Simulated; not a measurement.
# NH4, r2SCAN: a self-consistent calculation at fixed positions

Program: an electronic-structure code (development build), plane waves with its own PAW datasets. The system is an isolated atom, molecule or cluster in a periodic box.

## Input

Lengths are in Å, energies in eV and positions fractional. Keys for the starting density, mixing and convergence are left out.

```yaml
crystal:
  lattice:
    - [11.957315, 0.0, 0.0]
    - [0.0, 12.188212, 0.0]
    - [0.0, 0.0, 11.255056]
  atoms:
    - { symbol: "N", position: [0.500569502, 0.501365741, 0.500899611] }
    - { symbol: H, position: [0.573903795, 0.490790224, 0.452682458] }
    - { symbol: H, position: [0.499423585, 0.581975881, 0.482058713] }
    - { symbol: H, position: [0.426096205, 0.509535293, 0.547317542] }
    - { symbol: H, position: [0.501003874, 0.418024119, 0.522712301] }
kpoints:
  mp_grid: { grid: [1, 1, 1], shift: [0.0, 0.0, 0.0] }
magnetization:
  spin_polarized: true
scf:
  occupations: { method: cold, width: 0.0137 }
hamiltonian:
  pseudopotentials: { kind: paw }
  xc: r2scan
basis:
  ecutwfc: 500
```

## Result

- Free energy: -444.1293 eV per cell, -88.8259 eV per atom (its zero depends on the PAW datasets)
- Energy extrapolated to zero smearing: -444.1293 eV per cell
- Valence electrons: 9
- k-points at the start of the run: 1
- Spin: collinear
- Total spin moment of the cell: about -1.0 μB

Electrons near each atom are the smooth valence density's integral over a sphere (radii in Å: N 1.02, H 0.66). The spheres may overlap, only waves up to 11 Å⁻¹ are summed, and the values aren't ionic charges. The spin moments are the program's own, from other spheres that don't overlap.

| Atom | Electrons | Spin moment, μB |
|---|---|---|
| N 1 | 5.72 | 0.04 |
| H 2 | 0.92 | -0.10 |
| H 3 | 0.97 | -0.08 |
| H 4 | 0.92 | -0.10 |
| H 5 | 0.90 | -0.10 |

Long-wave Fourier components of the smooth valence density, as its integral over the cell times exp(-iG·r), in electrons:

| h k l | d, Å | Re | Im |
|---|---|---|---|
| 0 1 0 | 12.188 | -8.53 | 0.03 |
| 1 0 0 | 11.957 | -8.52 | 0.02 |
| 0 0 1 | 11.255 | -8.58 | 0.06 |
| 1 1 0 | 8.536 | 8.12 | -0.05 |
| 1 -1 0 | 8.536 | 8.03 | 0.01 |
| 0 1 1 | 8.269 | 8.19 | -0.09 |
| 0 1 -1 | 8.269 | 8.08 | 0.02 |
| 1 0 1 | 8.196 | 8.34 | -0.08 |
| 1 0 -1 | 8.196 | 7.94 | 0.04 |
| 1 1 1 | 6.801 | -8.02 | 0.11 |
| 1 1 -1 | 6.801 | -7.50 | 0.00 |
| 1 -1 1 | 6.801 | -7.82 | 0.04 |
| 1 -1 -1 | 6.801 | -7.54 | -0.06 |
| 0 2 0 | 6.094 | 7.32 | -0.08 |

This state isn't known to be the ground state.
